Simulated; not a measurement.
# Ni2Te2, a composed functional: a self-consistent calculation at fixed positions

Program: an electronic-structure code (development build), plane waves with its own PAW datasets. The cell matches entry 9008906 of the Crystallography Open Database, at 0.996 times its volume per atom.

## Input

Lengths are in Å, energies in eV and positions fractional. Keys for the starting density, mixing and convergence are left out.

```yaml
crystal:
  lattice:
    - [3.95161788, 0.0, 0.0]
    - [-1.97580894, 3.42219895, 0.0]
    - [0.0, 0.0, 5.34671775]
  atoms:
    - { symbol: Ni, position: [0.0, 0.0, 0.0] }
    - { symbol: Ni, position: [0.0, 0.0, 0.5] }
    - { symbol: Te, position: [0.33333, 0.66667, 0.25] }
    - { symbol: Te, position: [0.66666, 0.33333, 0.75] }
kpoints:
  mp_grid: { grid: [5, 5, 4], shift: [0.0, 0.0, 0.0] }
magnetization:
  spin_polarized: false
scf:
  occupations: { method: fermi_dirac }
  lower_state_search: "off"
hamiltonian:
  pseudopotentials: { kind: paw }
  xc: { exchange: slater, correlation: lyp }
basis:
  ecutwfc: 420
```

## Result

- Free energy: -25015.3028 eV per cell, -6253.8257 eV per atom (its zero depends on the PAW datasets)
- Energy extrapolated to zero smearing: -25015.2625 eV per cell
- Valence electrons: 68
- k-points at the start of the run: 15
- Spin: not polarised

Electrons near each atom are the smooth valence density's integral over a sphere (radii in Å: Ni 1.38, Te 1.40). The spheres may overlap, only waves up to 11 Å⁻¹ are summed, and the values aren't ionic charges.

| Atom | Electrons |
|---|---|
| Ni 1 | 17.81 |
| Ni 2 | 17.81 |
| Te 3 | 14.19 |
| Te 4 | 14.19 |

Long-wave Fourier components of the smooth valence density, as its integral over the cell times exp(-iG·r), in electrons:

| h k l | d, Å | Re | Im |
|---|---|---|---|
| 0 1 0 | 3.422 | 18.5 | 0.00 |
| 1 0 0 | 3.422 | 18.5 | 0.00 |
| 1 -1 0 | 3.422 | 18.5 | 0.00 |
| 0 1 1 | 2.882 | 15.6 | 0.00 |
| 0 1 -1 | 2.882 | -15.6 | 0.00 |
| 1 0 1 | 2.882 | -15.6 | 0.00 |
| 1 0 -1 | 2.882 | 15.6 | 0.00 |
| 1 -1 1 | 2.882 | 15.6 | 0.00 |
| 1 -1 -1 | 2.882 | -15.6 | 0.00 |
| 0 0 2 | 2.673 | 8.87 | 0.00 |
| 0 1 2 | 2.107 | 28.2 | 0.00 |
| 0 1 -2 | 2.107 | 28.2 | 0.00 |
| 1 0 2 | 2.107 | 28.2 | 0.00 |
| 1 0 -2 | 2.107 | 28.2 | 0.00 |

This state isn't known to be the ground state.
